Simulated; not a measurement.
# FeF11PdZr2, r2SCAN: a self-consistent calculation at fixed positions

Program: an electronic-structure code (development build), plane waves with its own PAW datasets. The cell is a known structure type with other elements put in, at an estimated volume. It was generated, and needn't be a real material.

## Input

Lengths are in Å, energies in eV and positions fractional. Keys for the starting density, mixing and convergence are left out.

```yaml
crystal:
  lattice:
    - [4.623848, 3.456884, 0.0]
    - [4.623848, -3.456884, 0.0]
    - [3.349236, 0.0, -6.949894]
  atoms:
    - { symbol: Fe, position: [0.0, 0.0, 0.0] }
    - { symbol: F, position: [0.233, 0.8, 0.6902] }
    - { symbol: F, position: [0.2, 0.767, 0.3098] }
    - { symbol: F, position: [0.767, 0.2, 0.3098] }
    - { symbol: F, position: [0.8, 0.233, 0.6902] }
    - { symbol: Pd, position: [0.0, 0.0, 0.5] }
    - { symbol: F, position: [0.2777, 0.2777, 0.8882] }
    - { symbol: F, position: [0.7223, 0.7223, 0.1118] }
    - { symbol: F, position: [0.3369, 0.6631, 0.0] }
    - { symbol: F, position: [0.6631, 0.3369, 0.0] }
    - { symbol: Zr, position: [0.5068, 0.5068, 0.7637] }
    - { symbol: Zr, position: [0.4932, 0.4932, 0.2363] }
    - { symbol: F, position: [0.2556, 0.2556, 0.3457] }
    - { symbol: F, position: [0.7444, 0.7444, 0.6543] }
    - { symbol: F, position: [0.5, 0.5, 0.5] }
kpoints:
  mp_grid: { grid: [4, 4, 3], shift: [0.0, 0.0, 0.5] }
magnetization:
  spin_polarized: false
scf:
  occupations: { method: fermi_dirac, width: 0.0459 }
  lower_state_search: "off"
hamiltonian:
  pseudopotentials: { kind: paw }
  xc: r2scan
basis:
  ecutwfc: 500
```

## Result

- Free energy: -28779.2620 eV per cell, -1918.6175 eV per atom (its zero depends on the PAW datasets)
- Energy extrapolated to zero smearing: -28779.1985 eV per cell
- Valence electrons: 135
- k-points at the start of the run: 17
- Spin: not polarised

Electrons near each atom are the smooth valence density's integral over a sphere (radii in Å: Fe 1.40, F 0.96, Pd 1.40, Zr 1.40). The spheres may overlap, only waves up to 11 Å⁻¹ are summed, and the values aren't ionic charges.

| Atom | Electrons |
|---|---|
| Fe 1 | 14.68 |
| F 2 | 6.77 |
| F 3 | 6.77 |
| F 4 | 6.77 |
| F 5 | 6.77 |
| Pd 6 | 17.12 |
| F 7 | 6.78 |
| F 8 | 6.78 |
| F 9 | 6.80 |
| F 10 | 6.80 |
| Zr 11 | 10.56 |
| Zr 12 | 10.56 |
| F 13 | 6.78 |
| F 14 | 6.78 |
| F 15 | 6.81 |

Long-wave Fourier components of the smooth valence density, as its integral over the cell times exp(-iG·r), in electrons:

| h k l | d, Å | Re | Im |
|---|---|---|---|
| 0 0 1 | 6.950 | -0.56 | 0.00 |
| 0 1 0 | 5.320 | 0.91 | 0.00 |
| 1 0 0 | 5.320 | 0.91 | 0.00 |
| 0 1 1 | 4.936 | -9.10 | 0.00 |
| 1 0 1 | 4.936 | -9.10 | 0.00 |
| 1 1 1 | 4.548 | -0.36 | 0.00 |
| 1 1 0 | 4.165 | 61.2 | 0.00 |
| 0 1 -1 | 3.752 | -3.02 | 0.00 |
| 1 0 -1 | 3.752 | -3.02 | 0.00 |
| 1 1 2 | 3.525 | 7.13 | 0.00 |
| 0 0 2 | 3.475 | 9.85 | 0.00 |
| 1 -1 0 | 3.457 | 40.5 | 0.00 |
| 0 1 2 | 3.368 | 43.5 | 0.00 |
| 1 0 2 | 3.368 | 43.5 | 0.00 |

This state isn't known to be the ground state.
